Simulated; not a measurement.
# Ca2Mn2Tl4, LDA: a self-consistent calculation at fixed positions

Program: an electronic-structure code (development build), plane waves with its own PAW datasets. The cell is a known structure type with other elements put in, then strained and with its atoms displaced. It was generated, and needn't be a real material.

## Input

Lengths are in Å, energies in eV and positions fractional. Keys for the starting density, mixing and convergence are left out.

```yaml
crystal:
  lattice:
    - [4.411508, -0.000134, -0.002461]
    - [-0.000134, 4.328606, -0.013615]
    - [-0.006059, -0.033522, 10.611908]
  atoms:
    - { symbol: Ca, position: [0.00079, 0.458394, 0.731189] }
    - { symbol: Ca, position: [0.50634, 0.980609, 0.268544] }
    - { symbol: Mn, position: [0.989581, 0.981564, 0.000473] }
    - { symbol: Mn, position: [0.574465, 0.464695, 0.023158] }
    - { symbol: Tl, position: [0.116163, 0.984662, 0.515738] }
    - { symbol: Tl, position: [0.499848, 0.488992, 0.479119] }
    - { symbol: Tl, position: [0.020481, 0.401527, 0.153013] }
    - { symbol: Tl, position: [0.501866, 0.051418, 0.855577] }
kpoints:
  mp_grid: { grid: [4, 4, 2], shift: [0.0, 0.0, 0.0] }
magnetization:
  spin_polarized: false
scf:
  occupations: { method: fermi_dirac }
  lower_state_search: "off"
hamiltonian:
  pseudopotentials: { kind: paw }
  xc: lda
basis:
  ecutwfc: 420
```

## Result

- Free energy: -55809.9901 eV per cell, -6976.2488 eV per atom (its zero depends on the PAW datasets)
- Energy extrapolated to zero smearing: -55809.7736 eV per cell
- Valence electrons: 102
- k-points at the start of the run: 20
- Spin: not polarised

Electrons near each atom are the smooth valence density's integral over a sphere (radii in Å: Ca 1.40, Mn 1.40, Tl 1.40). The spheres may overlap, only waves up to 11 Å⁻¹ are summed, and the values aren't ionic charges.

| Atom | Electrons |
|---|---|
| Ca 1 | 8.41 |
| Ca 2 | 8.46 |
| Mn 3 | 14.34 |
| Mn 4 | 14.38 |
| Tl 5 | 11.42 |
| Tl 6 | 11.42 |
| Tl 7 | 11.60 |
| Tl 8 | 11.49 |

Long-wave Fourier components of the smooth valence density, as its integral over the cell times exp(-iG·r), in electrons:

| h k l | d, Å | Re | Im |
|---|---|---|---|
| 0 0 1 | 10.612 | 16.9 | -2.94 |
| 0 0 2 | 5.306 | 24.6 | -2.91 |
| 1 0 0 | 4.412 | -1.19 | -0.70 |
| 0 1 0 | 4.329 | 1.68 | -10.5 |
| 1 0 -1 | 4.075 | 2.54 | 8.92 |
| 1 0 1 | 4.072 | 3.86 | 14.3 |
| 0 1 -1 | 4.017 | 1.35 | -9.21 |
| 0 1 1 | 3.999 | 1.39 | -3.00 |
| 0 0 3 | 3.537 | -4.46 | -4.41 |
| 1 0 -2 | 3.394 | -0.34 | 18.7 |
| 1 0 2 | 3.390 | -1.60 | -17.3 |
| 0 1 -2 | 3.364 | 3.75 | -13.1 |
| 0 1 2 | 3.344 | -1.79 | 17.2 |
| 1 -1 0 | 3.090 | 7.46 | -7.92 |

This state isn't known to be the ground state.
